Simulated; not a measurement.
# FeSnRu2, HSE06: a self-consistent calculation at fixed positions

Program: an electronic-structure code (development build), plane waves with its own PAW datasets. The cell is strained, with displaced atoms. It was generated, and needn't be a real material.

## Input

Lengths are in Å, energies in eV and positions fractional. Keys for the starting density, mixing and convergence are left out.

```yaml
crystal:
  lattice:
    - [-0.019891, 3.181052, 3.18383]
    - [3.191657, 0.021748, 3.14219]
    - [3.207404, 3.15516, 0.006001]
  atoms:
    - { symbol: Fe, position: [0.971694, 0.086389, 0.963816], spin: 4.0 }
    - { symbol: Sn, position: [0.542883, 0.491283, 0.488704] }
    - { symbol: Ru, position: [0.221895, 0.293573, 0.213416], spin: 2.0 }
    - { symbol: Ru, position: [0.774777, 0.754621, 0.706017], spin: 2.0 }
kpoints:
  mp_grid: { grid: [3, 3, 3], shift: [0, 0, 0] }
magnetization:
  spin_polarized: true
scf:
  occupations: { method: fermi_dirac, width: 0.1077 }
hamiltonian:
  pseudopotentials: { kind: paw }
  xc: hse06
basis:
  ecutwfc: 420
```

## Result

The hybrid ran on the mesh above. Its free energy and density were then corrected to a 5×5×5 mesh, by adding the change that a PBE run showed between the two meshes.

- Free energy: -22268.3692 eV per cell, -5567.0923 eV per atom (its zero depends on the PAW datasets)
- Valence electrons: 62
- k-points at the start of the run: 14
- Spin: collinear
- Total spin moment of the cell: about 4.3 μB

Electrons near each atom are the smooth valence density's integral over a sphere (radii in Å: Fe 1.40, Sn 1.40, Ru 1.40). The spheres may overlap, only waves up to 11 Å⁻¹ are summed, and the values aren't ionic charges. The spin moments are the program's own, from other spheres that don't overlap.

| Atom | Electrons | Spin moment, μB |
|---|---|---|
| Fe 1 | 15.39 | 3.55 |
| Sn 2 | 12.54 | -0.03 |
| Ru 3 | 15.20 | 0.52 |
| Ru 4 | 15.21 | 0.50 |

Long-wave Fourier components of the smooth valence density, as the integral over the cell of the density times exp(-iG·r), in electrons:

| h k l | d, Å | Re | Im |
|---|---|---|---|
| 1 0 0 | 3.700 | 6.96 | 4.80 |
| 1 1 1 | 3.670 | 2.52 | -0.41 |
| 0 0 1 | 3.660 | 2.20 | 2.00 |
| 0 1 0 | 3.636 | -1.52 | -6.52 |
| 0 1 1 | 3.209 | -0.55 | -4.67 |
| 1 1 0 | 3.160 | -0.90 | -3.16 |
| 1 0 1 | 3.157 | -0.35 | -2.35 |
| 1 0 -1 | 2.264 | 28.3 | -5.77 |
| 1 -1 0 | 2.252 | 25.7 | 6.33 |
| 2 1 1 | 2.250 | 28.2 | -0.38 |
| 1 1 2 | 2.249 | 28.1 | 5.32 |
| 1 2 1 | 2.239 | 26.8 | -6.86 |
| 0 1 -1 | 2.217 | 24.8 | -11.7 |
| 1 -1 -1 | 1.939 | -0.82 | 6.09 |

This state isn't known to be the ground state. The atoms' spin moments are those before the correction to the finer mesh.
